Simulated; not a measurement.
# TbIrO6Ba2, a composed functional: a self-consistent calculation at fixed positions

Program: an electronic-structure code (development build), plane waves with its own PAW datasets. The cell is strained, with displaced atoms. It was generated, and needn't be a real material.

## Input

Lengths are in Å, energies in eV and positions fractional. Keys for the starting density, mixing and convergence are left out.

```yaml
crystal:
  lattice:
    - [0.005872, 4.285618, 4.33537]
    - [4.284387, -0.002763, 4.344005]
    - [4.281316, 4.291182, 0.000308]
  atoms:
    - { symbol: Tb, position: [0.514548, 0.500765, 0.4957] }
    - { symbol: Ir, position: [0.996318, 0.995082, 0.005803] }
    - { symbol: O, position: [0.765451, 0.241166, 0.240762] }
    - { symbol: O, position: [0.239194, 0.749965, 0.237769] }
    - { symbol: O, position: [0.231175, 0.774252, 0.758766] }
    - { symbol: O, position: [0.761253, 0.244295, 0.772348] }
    - { symbol: O, position: [0.226396, 0.241451, 0.76106] }
    - { symbol: O, position: [0.765407, 0.769402, 0.230311] }
    - { symbol: Ba, position: [0.242591, 0.264749, 0.24601] }
    - { symbol: Ba, position: [0.746864, 0.750494, 0.744168] }
kpoints:
  mp_grid: { grid: [4, 4, 4], shift: [0.5, 0.5, 0.0] }
magnetization:
  spin_polarized: false
scf:
  occupations: { method: fermi_dirac }
  lower_state_search: standard
hamiltonian:
  pseudopotentials: { kind: paw }
  xc: { exchange: r2scan, correlation: pbe }
basis:
  ecutwfc: 500
```

## Result

- Free energy: -37245.8214 eV per cell, -3724.5821 eV per atom (its zero depends on the PAW datasets)
- Energy extrapolated to zero smearing: -37245.6941 eV per cell
- Valence electrons: 92
- k-points at the start of the run: 32
- Spin: not polarised

Electrons near each atom are the smooth valence density's integral over a sphere (radii in Å: Tb 1.40, Ir 1.40, O 0.95, Ba 1.40). The spheres may overlap, only waves up to 11 Å⁻¹ are summed, and the values aren't ionic charges.

| Atom | Electrons |
|---|---|
| Tb 1 | 16.90 |
| Ir 2 | 16.19 |
| O 3 | 5.68 |
| O 4 | 5.67 |
| O 5 | 5.68 |
| O 6 | 5.69 |
| O 7 | 5.64 |
| O 8 | 5.71 |
| Ba 9 | 7.32 |
| Ba 10 | 7.31 |

Long-wave Fourier components of the smooth valence density, as the integral over the cell of the density times exp(-iG·r), in electrons:

| h k l | d, Å | Re | Im |
|---|---|---|---|
| 0 1 0 | 4.974 | -0.04 | 0.40 |
| 1 1 1 | 4.970 | 2.35 | 1.22 |
| 0 0 1 | 4.969 | 1.05 | -0.90 |
| 1 0 0 | 4.961 | 1.77 | 1.72 |
| 1 1 0 | 4.340 | 26.6 | -0.68 |
| 1 0 1 | 4.290 | 26.5 | -0.77 |
| 0 1 1 | 4.280 | 26.5 | 0.71 |
| 0 1 -1 | 3.054 | 19.5 | -0.62 |
| 1 2 1 | 3.050 | 19.5 | 0.33 |
| 2 1 1 | 3.048 | 19.6 | -1.63 |
| 1 0 -1 | 3.044 | 19.5 | -0.57 |
| 1 1 2 | 3.031 | 19.5 | 0.80 |
| 1 -1 0 | 3.029 | 19.3 | -0.34 |
| 1 2 0 | 2.614 | -3.35 | 1.75 |

This state isn't known to be the ground state. Spin polarisation was switched off, and a magnetic state may lie much lower.
